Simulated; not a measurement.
# F6NaMnCs2, BLYP: a self-consistent calculation at fixed positions

Program: an electronic-structure code (development build), plane waves with its own PAW datasets. The cell is strained, with displaced atoms. It was generated, and needn't be a real material.

## Input

Lengths are in Å, energies in eV and positions fractional. Keys for the starting density, mixing and convergence are left out.

```yaml
crystal:
  lattice:
    - [0.055264, 4.441097, 4.551953]
    - [4.361562, 0.062896, 4.544322]
    - [4.314849, 4.386753, 0.109609]
  atoms:
    - { symbol: F, position: [0.774834, 0.218852, 0.217409] }
    - { symbol: F, position: [0.212289, 0.780183, 0.22188] }
    - { symbol: F, position: [0.221125, 0.788156, 0.774124] }
    - { symbol: F, position: [0.781056, 0.217363, 0.792167] }
    - { symbol: F, position: [0.207826, 0.205424, 0.801121] }
    - { symbol: F, position: [0.773798, 0.790807, 0.22561] }
    - { symbol: Na, position: [0.498586, 0.498881, 0.497592] }
    - { symbol: Mn, position: [0.001076, 0.996727, 0.002477] }
    - { symbol: Cs, position: [0.248764, 0.247697, 0.249138] }
    - { symbol: Cs, position: [0.751528, 0.744474, 0.754646] }
kpoints:
  mp_grid: { grid: [4, 4, 4], shift: [0.5, 0.5, 0.5] }
magnetization:
  spin_polarized: false
scf:
  occupations: { method: fermi_dirac }
  lower_state_search: "off"
hamiltonian:
  pseudopotentials: { kind: paw }
  xc: blyp
basis:
  ecutwfc: 420
```

## Result

- Free energy: -21648.7203 eV per cell, -2164.8720 eV per atom (its zero depends on the PAW datasets)
- Energy extrapolated to zero smearing: -21648.5308 eV per cell
- Valence electrons: 84
- k-points at the start of the run: 32
- Spin: not polarised

Electrons near each atom are the smooth valence density's integral over a sphere (radii in Å: F 0.96, Na 1.40, Mn 1.40, Cs 1.40). The spheres may overlap, only waves up to 11 Å⁻¹ are summed, and the values aren't ionic charges.

| Atom | Electrons |
|---|---|
| F 1 | 6.72 |
| F 2 | 6.72 |
| F 3 | 6.72 |
| F 4 | 6.72 |
| F 5 | 6.72 |
| F 6 | 6.70 |
| Na 7 | 8.20 |
| Mn 8 | 15.66 |
| Cs 9 | 6.71 |
| Cs 10 | 6.71 |

Long-wave Fourier components of the smooth valence density, as its integral over the cell times exp(-iG·r), in electrons:

| h k l | d, Å | Re | Im |
|---|---|---|---|
| 1 1 1 | 5.159 | 14.0 | -0.29 |
| 1 0 0 | 5.074 | 12.7 | 0.11 |
| 0 1 0 | 5.064 | 13.7 | 0.22 |
| 0 0 1 | 4.993 | 13.3 | -0.66 |
| 1 1 0 | 4.491 | 23.3 | -0.51 |
| 1 0 1 | 4.381 | 23.1 | 0.48 |
| 0 1 1 | 4.310 | 22.8 | -1.33 |
| 2 1 1 | 3.178 | 14.9 | 0.09 |
| 1 2 1 | 3.146 | 15.0 | 0.67 |
| 0 1 -1 | 3.096 | 14.7 | -1.47 |
| 1 1 2 | 3.075 | 14.2 | -0.82 |
| 1 0 -1 | 3.074 | 14.0 | -0.44 |
| 1 -1 0 | 3.070 | 13.9 | -0.41 |
| 2 2 1 | 2.730 | 2.02 | -0.51 |

This state isn't known to be the ground state.
